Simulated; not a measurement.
# Bi2O4ISm, PBE: a self-consistent calculation at fixed positions

Program: an electronic-structure code (development build), plane waves with its own PAW datasets. The cell is strained, with displaced atoms. It was generated, and needn't be a real material.

## Input

Lengths are in Å, energies in eV and positions fractional. Keys for the starting density, mixing and convergence are left out.

```yaml
crystal:
  lattice:
    - [4.0269, 0.030438, 0.081412]
    - [0.030438, 3.883256, 0.046456]
    - [0.198368, 0.113193, 9.521645]
  atoms:
    - { symbol: Bi, position: [0.563808, 0.521894, 0.727168] }
    - { symbol: Bi, position: [0.474022, 0.494681, 0.257063] }
    - { symbol: O, position: [0.477233, 0.999594, 0.857437] }
    - { symbol: O, position: [0.028719, 0.46318, 0.863691] }
    - { symbol: O, position: [0.517303, 0.97887, 0.144988] }
    - { symbol: O, position: [0.03619, 0.53075, 0.143219] }
    - { symbol: I, position: [0.97238, 0.005044, 0.506384] }
    - { symbol: Sm, position: [0.96327, 0.996084, 0.003662] }
kpoints:
  mp_grid: { grid: [5, 5, 2], shift: [0.0, 0.0, 0.0] }
magnetization:
  spin_polarized: false
scf:
  occupations: { method: fermi_dirac }
  lower_state_search: "off"
hamiltonian:
  pseudopotentials: { kind: paw }
  xc: pbe
basis:
  ecutwfc: 420
```

## Result

- Free energy: -42819.3817 eV per cell, -5352.4227 eV per atom (its zero depends on the PAW datasets)
- Energy extrapolated to zero smearing: -42819.0248 eV per cell
- Valence electrons: 87
- k-points at the start of the run: 26
- Spin: not polarised

Electrons near each atom are the smooth valence density's integral over a sphere (radii in Å: Bi 1.40, O 0.95, I 1.40, Sm 1.40). The spheres may overlap, only waves up to 11 Å⁻¹ are summed, and the values aren't ionic charges.

| Atom | Electrons |
|---|---|
| Bi 1 | 12.63 |
| Bi 2 | 12.79 |
| O 3 | 5.62 |
| O 4 | 5.62 |
| O 5 | 5.71 |
| O 6 | 5.70 |
| I 7 | 15.14 |
| Sm 8 | 13.84 |

Long-wave Fourier components of the smooth valence density, as its integral over the cell times exp(-iG·r), in electrons:

| h k l | d, Å | Re | Im |
|---|---|---|---|
| 0 0 1 | 9.514 | 11.0 | -0.01 |
| 0 0 2 | 4.757 | -0.71 | -3.60 |
| 1 0 0 | 4.024 | 3.74 | 4.67 |
| 0 1 0 | 3.882 | 3.68 | 1.38 |
| 1 0 1 | 3.761 | -4.14 | -0.68 |
| 1 0 -1 | 3.653 | 4.60 | -2.46 |
| 0 1 1 | 3.624 | 0.84 | 1.30 |
| 0 1 -1 | 3.565 | -0.34 | 0.16 |
| 0 0 3 | 3.171 | -13.5 | 2.09 |
| 1 0 2 | 3.136 | 37.1 | 2.75 |
| 0 1 2 | 3.043 | 36.8 | -0.76 |
| 1 0 -2 | 3.012 | 31.5 | 2.19 |
| 0 1 -2 | 2.974 | 30.5 | -1.32 |
| 1 1 0 | 2.815 | 13.9 | 1.92 |

This state isn't known to be the ground state.
